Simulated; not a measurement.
# Ba2CaMoO6, PBE: a self-consistent calculation at fixed positions

Program: an electronic-structure code (development build), plane waves with its own PAW datasets. The cell matches entry 1563078 of the Crystallography Open Database, at 1.023 times its volume per atom.

## Input

Lengths are in Å, energies in eV and positions fractional. Keys for the starting density, mixing and convergence are left out.

```yaml
crystal:
  lattice:
    - [0.0, 4.222204, 4.222204]
    - [4.222204, 0.0, 4.222204]
    - [4.222204, 4.222204, 0.0]
  atoms:
    - { symbol: Ba, position: [0.25, 0.25, 0.25] }
    - { symbol: Ba, position: [0.75, 0.75, 0.75] }
    - { symbol: Ca, position: [0.0, 0.0, 0.0] }
    - { symbol: Mo, position: [0.5, 0.5, 0.5] }
    - { symbol: O, position: [0.72814, 0.27186, 0.27186] }
    - { symbol: O, position: [0.27186, 0.72814, 0.27186] }
    - { symbol: O, position: [0.27186, 0.72814, 0.72814] }
    - { symbol: O, position: [0.72814, 0.27186, 0.72814] }
    - { symbol: O, position: [0.27186, 0.27186, 0.72814] }
    - { symbol: O, position: [0.72814, 0.72814, 0.27186] }
kpoints:
  mp_grid: { grid: [4, 4, 4], shift: [0.0, 0.0, 0.0] }
magnetization:
  spin_polarized: false
scf:
  occupations: { method: fermi_dirac }
  lower_state_search: "off"
hamiltonian:
  pseudopotentials: { kind: paw }
  xc: pbe
basis:
  ecutwfc: 420
```

## Result

- Free energy: -22088.6661 eV per cell, -2208.8666 eV per atom (its zero depends on the PAW datasets)
- Energy extrapolated to zero smearing: -22088.6661 eV per cell
- Valence electrons: 80
- k-points at the start of the run: 8
- Spin: not polarised

Electrons near each atom are the smooth valence density's integral over a sphere (radii in Å: Ba 1.40, Ca 1.40, Mo 1.40, O 0.95). The spheres may overlap, only waves up to 11 Å⁻¹ are summed, and the values aren't ionic charges.

| Atom | Electrons |
|---|---|
| Ba 1 | 7.34 |
| Ba 2 | 7.34 |
| Ca 3 | 8.77 |
| Mo 4 | 13.70 |
| O 5 | 5.70 |
| O 6 | 5.70 |
| O 7 | 5.70 |
| O 8 | 5.70 |
| O 9 | 5.70 |
| O 10 | 5.70 |

Long-wave Fourier components of the smooth valence density, as its integral over the cell times exp(-iG·r), in electrons:

| h k l | d, Å | Re | Im |
|---|---|---|---|
| 0 0 1 | 4.875 | -7.42 | 0.00 |
| 0 1 0 | 4.875 | -7.42 | 0.00 |
| 1 0 0 | 4.875 | -7.42 | 0.00 |
| 1 1 1 | 4.875 | -7.42 | 0.00 |
| 0 1 1 | 4.222 | 16.9 | 0.00 |
| 1 0 1 | 4.222 | 16.9 | 0.00 |
| 1 1 0 | 4.222 | 16.9 | 0.00 |
| 0 1 -1 | 2.986 | 11.5 | 0.00 |
| 1 0 -1 | 2.986 | 11.5 | 0.00 |
| 1 1 2 | 2.986 | 11.5 | 0.00 |
| 1 2 1 | 2.986 | 11.5 | 0.00 |
| 1 -1 0 | 2.986 | 11.5 | 0.00 |
| 2 1 1 | 2.986 | 11.5 | 0.00 |
| 0 1 2 | 2.546 | -0.28 | 0.00 |

This state isn't known to be the ground state.
